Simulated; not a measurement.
# Rb6Tl2, r2SCAN: a self-consistent calculation at fixed positions

Program: an electronic-structure code (development build), plane waves with its own PAW datasets. The cell is a known structure type with other elements put in, at an estimated volume. It was generated, and needn't be a real material.

## Input

Lengths are in Å, energies in eV and positions fractional. Keys for the starting density, mixing and convergence are left out.

```yaml
crystal:
  lattice:
    - [6.718738, 0.0, 0.0]
    - [0.0, 6.718738, 0.0]
    - [0.0, 0.0, 6.718738]
  atoms:
    - { symbol: Rb, position: [0.25, 0.0, 0.5] }
    - { symbol: Rb, position: [0.5, 0.75, 0.0] }
    - { symbol: Rb, position: [0.75, 0.0, 0.5] }
    - { symbol: Rb, position: [0.5, 0.25, 0.0] }
    - { symbol: Rb, position: [0.0, 0.5, 0.75] }
    - { symbol: Rb, position: [0.0, 0.5, 0.25] }
    - { symbol: Tl, position: [0.0, 0.0, 0.0] }
    - { symbol: Tl, position: [0.5, 0.5, 0.5] }
kpoints:
  mp_grid: { grid: [3, 3, 3], shift: [0.5, 0.5, 0.5] }
magnetization:
  spin_polarized: false
scf:
  occupations: { method: fermi_dirac }
  lower_state_search: "off"
hamiltonian:
  pseudopotentials: { kind: paw }
  xc: r2scan
basis:
  ecutwfc: 500
```

## Result

- Free energy: -42583.2091 eV per cell, -5322.9011 eV per atom (its zero depends on the PAW datasets)
- Energy extrapolated to zero smearing: -42583.0494 eV per cell
- Valence electrons: 80
- k-points at the start of the run: 4
- Spin: not polarised

Electrons near each atom are the smooth valence density's integral over a sphere (radii in Å: Rb 1.40, Tl 1.40). The spheres may overlap, only waves up to 11 Å⁻¹ are summed, and the values aren't ionic charges.

| Atom | Electrons |
|---|---|
| Rb 1 | 7.50 |
| Rb 2 | 7.50 |
| Rb 3 | 7.50 |
| Rb 4 | 7.50 |
| Rb 5 | 7.50 |
| Rb 6 | 7.50 |
| Tl 7 | 11.33 |
| Tl 8 | 11.33 |

Long-wave Fourier components of the smooth valence density, as its integral over the cell times exp(-iG·r), in electrons:

| h k l | d, Å | Re | Im |
|---|---|---|---|
| 0 1 1 | 4.751 | 7.65 | 0.00 |
| 0 1 -1 | 4.751 | 7.65 | 0.00 |
| 1 0 1 | 4.751 | 7.65 | 0.00 |
| 1 0 -1 | 4.751 | 7.65 | 0.00 |
| 1 1 0 | 4.751 | 7.65 | 0.00 |
| 1 -1 0 | 4.751 | 7.65 | 0.00 |
| 0 0 2 | 3.359 | 24.7 | 0.00 |
| 0 2 0 | 3.359 | 24.7 | 0.00 |
| 2 0 0 | 3.359 | 24.7 | 0.00 |
| 0 1 2 | 3.005 | 16.7 | 0.00 |
| 0 1 -2 | 3.005 | 16.7 | 0.00 |
| 0 2 1 | 3.005 | -16.7 | 0.00 |
| 0 2 -1 | 3.005 | -16.7 | 0.00 |
| 1 0 2 | 3.005 | -16.7 | 0.00 |

This state isn't known to be the ground state.
